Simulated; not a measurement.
# ScNi, a composed functional: a self-consistent calculation at fixed positions

Program: an electronic-structure code (development build), plane waves with its own PAW datasets. The cell is a known structure type with other elements put in, then strained and with its atoms displaced. It was generated, and needn't be a real material.

## Input

Lengths are in Å, energies in eV and positions fractional. Keys for the starting density, mixing and convergence are left out.

```yaml
crystal:
  lattice:
    - [3.310235, -0.007606, 0.067982]
    - [-0.007606, 3.106053, 0.079072]
    - [0.067982, 0.079072, 3.15109]
  atoms:
    - { symbol: Sc, position: [0.484991, 0.500769, 0.484512] }
    - { symbol: Ni, position: [0.991574, 0.953224, 0.014674], spin: 2.0 }
kpoints:
  mp_grid: { grid: [5, 6, 6], shift: [0, 0, 0] }
magnetization:
  spin_polarized: true
scf:
  occupations: { method: fermi_dirac }
hamiltonian:
  pseudopotentials: { kind: paw }
  xc:
    exchange: pbe
    correlation: pbe
    exx: { coeff: 0.293, omega: 0.216 }
basis:
  ecutwfc: 420
```

## Result

- Free energy: -7974.3573 eV per cell, -3987.1786 eV per atom (its zero depends on the PAW datasets)
- Energy extrapolated to zero smearing: -7974.3458 eV per cell
- Valence electrons: 29
- k-points at the start of the run: 92
- Spin: collinear
- Total spin moment of the cell: about 0.3 μB

Electrons near each atom are the smooth valence density's integral over a sphere (radii in Å: Sc 1.40, Ni 1.38). The spheres may overlap, only waves up to 11 Å⁻¹ are summed, and the values aren't ionic charges. The spin moments are the program's own, from other spheres that don't overlap.

| Atom | Electrons | Spin moment, μB |
|---|---|---|
| Sc 1 | 9.57 | -0.14 |
| Ni 2 | 17.64 | 0.78 |

Long-wave Fourier components of the smooth valence density, as the integral over the cell of the density times exp(-iG·r), in electrons:

| h k l | d, Å | Re | Im |
|---|---|---|---|
| 1 0 0 | 3.308 | 7.50 | 0.11 |
| 0 0 1 | 3.146 | 7.46 | -1.94 |
| 0 1 0 | 3.103 | 6.87 | 4.08 |
| 1 0 1 | 2.329 | 16.5 | 0.46 |
| 1 -1 0 | 2.270 | 15.9 | -2.29 |
| 0 1 1 | 2.267 | 16.0 | 2.75 |
| 1 1 0 | 2.256 | 15.4 | 4.32 |
| 1 0 -1 | 2.233 | 15.9 | 1.64 |
| 0 1 -1 | 2.155 | 14.7 | 3.75 |
| 1 1 1 | 1.893 | 5.90 | 1.81 |
| 1 -1 -1 | 1.848 | 5.98 | -1.45 |
| 1 -1 1 | 1.834 | 5.60 | -3.86 |
| 1 1 -1 | 1.779 | 5.08 | 4.02 |
| 2 0 0 | 1.654 | 11.5 | 1.47 |

This state isn't known to be the ground state.
